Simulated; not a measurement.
# Bi2Ba2Ag2, r2SCAN: a self-consistent calculation at fixed positions

Program: an electronic-structure code (development build), plane waves with its own PAW datasets. The cell is disordered. It was generated, and needn't be a real material.

## Input

Lengths are in Å, energies in eV and positions fractional. Keys for the starting density, mixing and convergence are left out.

```yaml
crystal:
  lattice:
    - [4.840752, 0.321448, -0.898769]
    - [-0.616385, 6.915162, 0.225434]
    - [-0.450337, -0.286592, 5.87456]
  atoms:
    - { symbol: Bi, position: [0.010464, 0.469382, 0.425573] }
    - { symbol: Bi, position: [0.124013, 0.128862, 0.723359] }
    - { symbol: Ba, position: [0.401833, 0.041241, 0.285445] }
    - { symbol: Ba, position: [0.703398, 0.797757, 0.853413] }
    - { symbol: Ag, position: [0.244213, 0.509906, 0.020926] }
    - { symbol: Ag, position: [0.637711, 0.337497, 0.740205] }
kpoints:
  mp_grid: { grid: [4, 3, 3], shift: [0.0, 0.0, 0.0] }
magnetization:
  spin_polarized: false
scf:
  occupations: { method: fermi_dirac, width: 0.1016 }
  lower_state_search: "off"
hamiltonian:
  pseudopotentials: { kind: paw }
  xc: r2scan
basis:
  ecutwfc: 500
```

## Result

- Free energy: -51959.8056 eV per cell, -8659.9676 eV per atom (its zero depends on the PAW datasets)
- Energy extrapolated to zero smearing: -51959.7464 eV per cell
- Valence electrons: 88
- k-points at the start of the run: 19
- Spin: not polarised

Electrons near each atom are the smooth valence density's integral over a sphere (radii in Å: Bi 1.40, Ba 1.40, Ag 1.40). The spheres may overlap, only waves up to 11 Å⁻¹ are summed, and the values aren't ionic charges.

| Atom | Electrons |
|---|---|
| Bi 1 | 12.85 |
| Bi 2 | 13.07 |
| Ba 3 | 7.41 |
| Ba 4 | 7.40 |
| Ag 5 | 18.02 |
| Ag 6 | 18.06 |

Long-wave Fourier components of the smooth valence density, as the integral over the cell of the density times exp(-iG·r), in electrons:

| h k l | d, Å | Re | Im |
|---|---|---|---|
| 0 1 0 | 6.942 | -20.6 | -20.3 |
| 0 0 1 | 5.696 | 5.31 | 20.0 |
| 1 0 0 | 4.763 | 2.92 | -10.4 |
| 0 1 -1 | 4.441 | -21.3 | 6.33 |
| 0 1 1 | 4.367 | 7.50 | 10.8 |
| 1 0 -1 | 4.235 | 4.32 | -6.09 |
| 1 -1 0 | 3.986 | -4.84 | 2.34 |
| 1 1 0 | 3.871 | -4.50 | 4.02 |
| 1 -1 -1 | 3.640 | -2.44 | -0.09 |
| 1 1 -1 | 3.591 | -0.67 | -1.70 |
| 0 2 0 | 3.471 | 15.7 | 4.96 |
| 1 0 1 | 3.260 | -19.1 | -14.0 |
| 1 -1 1 | 2.988 | 16.8 | 24.9 |
| 0 2 -1 | 2.987 | 9.24 | 13.9 |

This state isn't known to be the ground state.
